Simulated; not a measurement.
# Eu2Sn2Cd2Se8Zn, r2SCAN: a self-consistent calculation at fixed positions

Program: an electronic-structure code (development build), plane waves with its own PAW datasets. The cell is a crystal's, with a point defect. It was generated, and needn't be a real material.

## Input

Lengths are in Å, energies in eV and positions fractional. Keys for the starting density, mixing and convergence are left out.

```yaml
crystal:
  lattice:
    - [-10.815788, -0.223746, -0.083888]
    - [-0.084614, -5.406541, 3.573053]
    - [0.137164, 5.382066, 3.534327]
  atoms:
    - { symbol: Eu, position: [0.006293, 0.996052, 0.983899] }
    - { symbol: Eu, position: [0.506204, 0.003057, 0.996626] }
    - { symbol: Sn, position: [0.745865, 0.711787, 0.297242] }
    - { symbol: Sn, position: [0.249186, 0.29235, 0.72536] }
    - { symbol: Cd, position: [0.747242, 0.388057, 0.728726] }
    - { symbol: Cd, position: [0.255667, 0.720259, 0.389261] }
    - { symbol: Se, position: [0.922358, 0.529848, 0.077631] }
    - { symbol: Se, position: [0.075714, 0.066327, 0.526296] }
    - { symbol: Se, position: [0.57827, 0.532266, 0.077581] }
    - { symbol: Se, position: [0.422883, 0.081584, 0.533583] }
    - { symbol: Se, position: [0.745577, 0.101413, 0.280869] }
    - { symbol: Se, position: [0.253247, 0.291755, 0.107163] }
    - { symbol: Se, position: [0.753501, 0.817374, 0.699993] }
    - { symbol: Se, position: [0.25324, 0.68551, 0.79879] }
    - { symbol: Zn, position: [0.423371, 0.43277, 0.563974] }
kpoints:
  mp_grid: { grid: [2, 3, 3], shift: [0.5, 0.5, 0.5] }
magnetization:
  spin_polarized: false
scf:
  occupations: { method: cold, width: 0.2441 }
hamiltonian:
  pseudopotentials: { kind: paw }
  xc: r2scan
total_charge: 2
basis:
  ecutwfc: 500
```

## Result

- Free energy: -93337.9376 eV per cell, -6222.5292 eV per atom (its zero depends on the PAW datasets)
- Energy extrapolated to zero smearing: -93337.8791 eV per cell
- Valence electrons: 240
- k-points at the start of the run: 9
- Spin: not polarised

Electrons near each atom are the smooth valence density's integral over a sphere (radii in Å: Eu 1.40, Sn 1.40, Cd 1.40, Se 1.40, Zn 1.40). The spheres may overlap, only waves up to 11 Å⁻¹ are summed, and the values aren't ionic charges.

| Atom | Electrons |
|---|---|
| Eu 1 | 14.46 |
| Eu 2 | 14.51 |
| Sn 3 | 12.53 |
| Sn 4 | 12.61 |
| Cd 5 | 18.51 |
| Cd 6 | 18.55 |
| Se 7 | 15.05 |
| Se 8 | 15.04 |
| Se 9 | 15.15 |
| Se 10 | 15.26 |
| Se 11 | 15.02 |
| Se 12 | 15.10 |
| Se 13 | 15.07 |
| Se 14 | 15.15 |
| Zn 15 | 11.34 |

Long-wave Fourier components of the smooth valence density, as its integral over the cell times exp(-iG·r), in electrons:

| h k l | d, Å | Re | Im |
|---|---|---|---|
| 1 0 0 | 10.808 | -12.1 | -4.92 |
| 0 1 0 | 5.954 | 1.09 | -1.73 |
| 0 0 1 | 5.913 | 2.52 | 8.56 |
| 2 0 0 | 5.404 | -48.6 | 7.40 |
| 0 1 -1 | 5.391 | -24.9 | 3.42 |
| 1 0 -1 | 5.267 | -0.84 | 18.0 |
| 1 1 0 | 5.237 | 0.17 | 1.37 |
| 1 -1 0 | 5.193 | 18.4 | -8.50 |
| 1 0 1 | 5.112 | 17.5 | 13.7 |
| 1 1 -1 | 4.906 | -21.1 | -11.4 |
| 1 -1 1 | 4.746 | 8.94 | 4.36 |
| 2 0 -1 | 4.061 | 32.0 | 0.90 |
| 2 1 0 | 4.021 | 32.5 | -24.4 |
| 2 -1 0 | 3.982 | 27.6 | 4.87 |

This state isn't known to be the ground state.
